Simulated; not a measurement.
# Si2Pd2Sr, r2SCAN: a self-consistent calculation at fixed positions

Program: an electronic-structure code (development build), plane waves with its own PAW datasets. The cell is a crystal's, with a point defect. It was generated, and needn't be a real material.

## Input

Lengths are in Å, energies in eV and positions fractional. Keys for the starting density, mixing and convergence are left out.

```yaml
crystal:
  lattice:
    - [0.035616, 4.342011, -0.065605]
    - [4.297861, 0.035616, 0.046643]
    - [2.113298, 2.263977, -4.935998]
  atoms:
    - { symbol: Si, position: [0.343806, 0.39705, 0.265808] }
    - { symbol: Pd, position: [0.648025, 0.658111, 0.795244] }
    - { symbol: Sr, position: [0.029931, 0.007856, 0.008866] }
    - { symbol: Si, position: [0.710199, 0.216323, 0.549556] }
    - { symbol: Pd, position: [0.245246, 0.724928, 0.534945] }
kpoints:
  mp_grid: { grid: [5, 5, 4], shift: [0.5, 0.0, 0.0] }
magnetization:
  spin_polarized: false
scf:
  occupations: { method: fermi_dirac }
  lower_state_search: "off"
hamiltonian:
  pseudopotentials: { kind: paw }
  xc: r2scan
basis:
  ecutwfc: 500
```

## Result

- Free energy: -18806.8407 eV per cell, -3761.3681 eV per atom (its zero depends on the PAW datasets)
- Energy extrapolated to zero smearing: -18806.8136 eV per cell
- Valence electrons: 54
- k-points at the start of the run: 51
- Spin: not polarised

Electrons near each atom are the smooth valence density's integral over a sphere (radii in Å: Si 1.40, Pd 1.40, Sr 1.40). The spheres may overlap, only waves up to 11 Å⁻¹ are summed, and the values aren't ionic charges.

| Atom | Electrons |
|---|---|
| Si 1 | 3.53 |
| Pd 2 | 17.76 |
| Sr 3 | 8.12 |
| Si 4 | 3.45 |
| Pd 5 | 17.54 |

Long-wave Fourier components of the smooth valence density, as its integral over the cell times exp(-iG·r), in electrons:

| h k l | d, Å | Re | Im |
|---|---|---|---|
| 0 0 1 | 4.924 | -6.04 | 15.8 |
| 1 0 1 | 4.017 | -6.20 | 6.65 |
| 0 1 0 | 3.970 | -4.80 | 22.1 |
| 1 0 0 | 3.927 | -3.51 | -3.64 |
| 0 1 1 | 3.907 | -8.85 | -14.9 |
| 1 1 1 | 3.080 | 2.18 | -8.34 |
| 1 -1 0 | 3.028 | 4.58 | 2.00 |
| 1 0 2 | 2.658 | 1.07 | -20.1 |
| 0 1 -1 | 2.637 | 14.6 | -1.73 |
| 1 -1 1 | 2.623 | 16.6 | 5.01 |
| 1 1 2 | 2.618 | 22.4 | 1.62 |
| 1 1 0 | 2.604 | 10.8 | -7.68 |
| 0 1 2 | 2.581 | 6.82 | -1.19 |
| 1 0 -1 | 2.580 | 8.16 | 16.8 |

This state isn't known to be the ground state.
